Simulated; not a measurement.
# CuNa15F16, PBE: a self-consistent calculation at fixed positions

Program: an electronic-structure code (development build), plane waves with its own PAW datasets. The cell is a crystal's, with a point defect. It was generated, and needn't be a real material.

## Input

Lengths are in Å, energies in eV and positions fractional. Keys for the starting density, mixing and convergence are left out.

```yaml
crystal:
  lattice:
    - [-4.67361514, 4.67361514, 4.67361514]
    - [4.67361514, -4.67361514, 4.67361514]
    - [4.67361514, 4.67361514, -4.67361514]
  atoms:
    - { symbol: Cu, position: [0.0, 0.0, 0.0], spin: 2.0 }
    - { symbol: Na, position: [0.0, 0.25, 0.75] }
    - { symbol: Na, position: [0.0, 0.5, 0.5] }
    - { symbol: Na, position: [0.0, 0.75, 0.25] }
    - { symbol: Na, position: [0.25, 0.0, 0.75] }
    - { symbol: Na, position: [0.25, 0.25, 0.5] }
    - { symbol: Na, position: [0.25, 0.5, 0.25] }
    - { symbol: Na, position: [0.25, 0.75, 0.0] }
    - { symbol: Na, position: [0.5, 0.0, 0.5] }
    - { symbol: Na, position: [0.5, 0.25, 0.25] }
    - { symbol: Na, position: [0.5, 0.5, 0.0] }
    - { symbol: Na, position: [0.5, 0.75, 0.75] }
    - { symbol: Na, position: [0.75, 0.0, 0.25] }
    - { symbol: Na, position: [0.75, 0.25, 0.0] }
    - { symbol: Na, position: [0.75, 0.5, 0.75] }
    - { symbol: Na, position: [0.75, 0.75, 0.5] }
    - { symbol: F, position: [0.5, 0.5, 0.5] }
    - { symbol: F, position: [0.5, 0.75, 0.25] }
    - { symbol: F, position: [0.5, 0.0, 0.0] }
    - { symbol: F, position: [0.5, 0.25, 0.75] }
    - { symbol: F, position: [0.75, 0.5, 0.25] }
    - { symbol: F, position: [0.743608376, 0.743608376, 0.0] }
    - { symbol: F, position: [0.743608376, 0.0, 0.743608376] }
    - { symbol: F, position: [0.75, 0.25, 0.5] }
    - { symbol: F, position: [0.0, 0.5, 0.0] }
    - { symbol: F, position: [0.0, 0.743608376, 0.743608376] }
    - { symbol: F, position: [0.0, 0.0, 0.5] }
    - { symbol: F, position: [0.0, 0.256391624, 0.256391624] }
    - { symbol: F, position: [0.25, 0.5, 0.75] }
    - { symbol: F, position: [0.25, 0.75, 0.5] }
    - { symbol: F, position: [0.256391624, 0.0, 0.256391624] }
    - { symbol: F, position: [0.256391624, 0.256391624, 0.0] }
kpoints:
  mp_grid: { grid: [3, 3, 3], shift: [0.5, 0.5, 0.5] }
magnetization:
  spin_polarized: true
scf:
  occupations: { method: fermi_dirac, width: 0.0263 }
hamiltonian:
  pseudopotentials: { kind: paw }
  xc: pbe
basis:
  ecutwfc: 420
total_charge: 2
```

## Result

- Free energy: -41897.5450 eV per cell, -1309.2983 eV per atom (its zero depends on the PAW datasets)
- Energy extrapolated to zero smearing: -41897.5157 eV per cell
- Valence electrons: 264
- k-points at the start of the run: 4
- Spin: collinear

Electrons near each atom are the smooth valence density's integral over a sphere (radii in Å: Cu 1.40, Na 1.40, F 0.96). The spheres may overlap, only waves up to 11 Å⁻¹ are summed, and the values aren't ionic charges. The spin moments are the program's own, from other spheres that don't overlap.

| Atom | Electrons | Spin moment, μB |
|---|---|---|
| Cu 1 | 17.62 | 0.68 |
| Na 2 | 8.39 | 0.00 |
| Na 3 | 8.42 | 0.00 |
| Na 4 | 8.39 | 0.00 |
| Na 5 | 8.39 | 0.00 |
| Na 6 | 8.39 | 0.00 |
| Na 7 | 8.39 | 0.00 |
| Na 8 | 8.39 | 0.00 |
| Na 9 | 8.42 | 0.00 |
| Na 10 | 8.39 | 0.00 |
| Na 11 | 8.42 | 0.00 |
| Na 12 | 8.39 | 0.00 |
| Na 13 | 8.39 | 0.00 |
| Na 14 | 8.39 | 0.00 |
| Na 15 | 8.39 | 0.00 |
| Na 16 | 8.39 | 0.00 |
| F 17 | 6.68 | 0.06 |
| F 18 | 6.67 | 0.09 |
| F 19 | 6.68 | 0.06 |
| F 20 | 6.67 | 0.09 |
| F 21 | 6.67 | 0.09 |
| F 22 | 6.65 | 0.09 |
| F 23 | 6.65 | 0.09 |
| F 24 | 6.67 | 0.09 |
| F 25 | 6.68 | 0.06 |
| F 26 | 6.65 | 0.09 |
| F 27 | 6.68 | 0.06 |
| F 28 | 6.65 | 0.09 |
| F 29 | 6.67 | 0.09 |
| F 30 | 6.67 | 0.09 |
| F 31 | 6.65 | 0.09 |
| F 32 | 6.65 | 0.09 |

Long-wave Fourier components of the smooth valence density, as its integral over the cell times exp(-iG·r), in electrons:

| h k l | d, Å | Re | Im |
|---|---|---|---|
| 0 0 1 | 6.609 | 8.14 | 0.00 |
| 0 1 0 | 6.609 | 8.14 | 0.00 |
| 0 1 -1 | 6.609 | 8.14 | 0.00 |
| 1 0 0 | 6.609 | 8.14 | 0.00 |
| 1 0 -1 | 6.609 | 8.14 | 0.00 |
| 1 -1 0 | 6.609 | 8.14 | 0.00 |
| 1 1 -1 | 4.674 | 8.68 | 0.00 |
| 1 -1 1 | 4.674 | 8.68 | 0.00 |
| 1 -1 -1 | 4.674 | 8.68 | 0.00 |
| 0 2 -1 | 3.816 | 7.52 | 0.00 |
| 1 1 0 | 3.816 | 7.52 | 0.00 |
| 1 1 -2 | 3.816 | 7.52 | 0.00 |
| 2 0 -1 | 3.816 | 7.52 | 0.00 |
| 0 1 1 | 3.816 | 7.52 | 0.00 |

This state isn't known to be the ground state.
